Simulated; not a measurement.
# PbBr6Zn, ωPBEh: a self-consistent calculation at fixed positions

Program: an electronic-structure code (development build), plane waves with its own PAW datasets. The cell is a known structure type with other elements put in, then strained and with its atoms displaced. It was generated, and needn't be a real material.

## Input

Lengths are in Å, energies in eV and positions fractional. Keys for the starting density, mixing and convergence are left out.

```yaml
crystal:
  lattice:
    - [3.379719, 5.846398, -0.009758]
    - [-3.421931, 5.870769, -0.024563]
    - [0.027474, -3.923657, 6.183183]
  atoms:
    - { symbol: Pb, position: [0.508512, 0.502871, 0.507138] }
    - { symbol: Br, position: [0.235739, 0.622065, 0.76] }
    - { symbol: Br, position: [0.916558, 0.231455, 0.758468] }
    - { symbol: Br, position: [0.62368, 0.900399, 0.764223] }
    - { symbol: Br, position: [0.759327, 0.375358, 0.239591] }
    - { symbol: Br, position: [0.10148, 0.753553, 0.241704] }
    - { symbol: Br, position: [0.382965, 0.097938, 0.23494] }
    - { symbol: Zn, position: [0.995856, 0.004033, 0.001817] }
kpoints:
  mp_grid: { grid: [2, 2, 2], shift: [0, 0, 0] }
magnetization:
  spin_polarized: false
scf:
  occupations: { method: fermi_dirac }
hamiltonian:
  pseudopotentials: { kind: paw }
  xc: wpbeh
basis:
  ecutwfc: 420
```

## Result

The hybrid ran on the mesh above. Its free energy and density were then corrected to a 3×3×3 mesh, by adding the change that a PBE run showed between the two meshes.

- Free energy: -31928.2654 eV per cell, -3991.0332 eV per atom (its zero depends on the PAW datasets)
- Valence electrons: 68
- k-points at the start of the run: 8
- Spin: not polarised

Electrons near each atom are the smooth valence density's integral over a sphere (radii in Å: Pb 1.40, Br 1.40, Zn 1.40). The spheres may overlap, only waves up to 11 Å⁻¹ are summed, and the values aren't ionic charges.

| Atom | Electrons |
|---|---|
| Pb 1 | 11.80 |
| Br 2 | 6.05 |
| Br 3 | 6.03 |
| Br 4 | 6.07 |
| Br 5 | 6.07 |
| Br 6 | 6.04 |
| Br 7 | 6.05 |
| Zn 8 | 11.09 |

Long-wave Fourier components of the smooth valence density, as its integral over the cell times exp(-iG·r), in electrons:

| h k l | d, Å | Re | Im |
|---|---|---|---|
| 0 0 1 | 6.172 | 1.53 | 0.36 |
| 0 1 0 | 5.611 | 1.18 | -0.05 |
| 1 1 -1 | 5.595 | 0.27 | 0.66 |
| 1 0 0 | 5.592 | 1.35 | 0.50 |
| 0 1 -1 | 4.991 | 23.8 | -0.27 |
| 1 0 -1 | 4.952 | 22.7 | -0.35 |
| 1 1 0 | 4.938 | 23.1 | -0.48 |
| 1 1 -2 | 3.642 | 15.9 | 0.17 |
| 1 0 1 | 3.635 | 15.7 | -0.28 |
| 0 1 1 | 3.630 | 15.7 | -0.63 |
| 1 -1 0 | 3.401 | 7.22 | 0.52 |
| 1 2 -1 | 3.397 | 7.46 | -0.65 |
| 2 1 -1 | 3.377 | 6.54 | -0.15 |
| 0 1 -2 | 3.146 | 0.44 | -0.61 |

This state isn't known to be the ground state.
